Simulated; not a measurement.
# IO3Na, PBE: a self-consistent calculation at fixed positions

Program: an electronic-structure code (development build), plane waves with its own PAW datasets. The cell is a known structure type with other elements put in, at an estimated volume. It was generated, and needn't be a real material.

## Input

Lengths are in Å, energies in eV and positions fractional. Keys for the starting density, mixing and convergence are left out.

```yaml
crystal:
  lattice:
    - [2.985747, 1.723817, 2.488028]
    - [-2.985747, 1.723817, 2.488028]
    - [0.0, -3.447643, 2.488028]
  atoms:
    - { symbol: I, position: [0.5, 0.5, 0.5] }
    - { symbol: O, position: [0.5442, 0.1072, 0.5442] }
    - { symbol: O, position: [0.5442, 0.5442, 0.1072] }
    - { symbol: O, position: [0.1072, 0.5442, 0.5442] }
    - { symbol: Na, position: [0.0093, 0.0093, 0.0093] }
kpoints:
  mp_grid: { grid: [4, 4, 4], shift: [0.0, 0.0, 0.0] }
magnetization:
  spin_polarized: false
scf:
  occupations: { method: fermi_dirac }
  lower_state_search: "off"
hamiltonian:
  pseudopotentials: { kind: paw }
  xc: pbe
basis:
  ecutwfc: 420
```

## Result

- Free energy: -10696.4798 eV per cell, -2139.2960 eV per atom (its zero depends on the PAW datasets)
- Energy extrapolated to zero smearing: -10696.4798 eV per cell
- Valence electrons: 44
- k-points at the start of the run: 13
- Spin: not polarised

Electrons near each atom are the smooth valence density's integral over a sphere (radii in Å: I 1.40, O 0.95, Na 1.40). The spheres may overlap, only waves up to 11 Å⁻¹ are summed, and the values aren't ionic charges.

| Atom | Electrons |
|---|---|
| I 1 | 17.28 |
| O 2 | 5.91 |
| O 3 | 5.91 |
| O 4 | 5.91 |
| Na 5 | 8.08 |

Long-wave Fourier components of the smooth valence density, as the integral over the cell of the density times exp(-iG·r), in electrons:

| h k l | d, Å | Re | Im |
|---|---|---|---|
| 0 0 1 | 4.251 | -11.1 | -0.74 |
| 1 0 0 | 4.251 | -11.1 | -0.74 |
| 0 1 0 | 4.251 | -11.1 | -0.74 |
| 1 0 1 | 3.026 | 15.1 | 4.17 |
| 0 1 1 | 3.026 | 15.1 | 4.17 |
| 1 1 0 | 3.026 | 15.1 | 4.17 |
| 0 1 -1 | 2.986 | 12.6 | 0.00 |
| 1 0 -1 | 2.986 | 12.6 | 0.00 |
| 1 -1 0 | 2.986 | 12.6 | 0.00 |
| 1 1 1 | 2.488 | 1.62 | -12.0 |
| 1 -1 1 | 2.443 | 7.61 | -4.65 |
| 1 -1 -1 | 2.443 | 7.61 | 4.65 |
| 1 1 -1 | 2.443 | 7.61 | -4.65 |
| 0 0 2 | 2.125 | 18.9 | -7.54 |

This state isn't known to be the ground state.
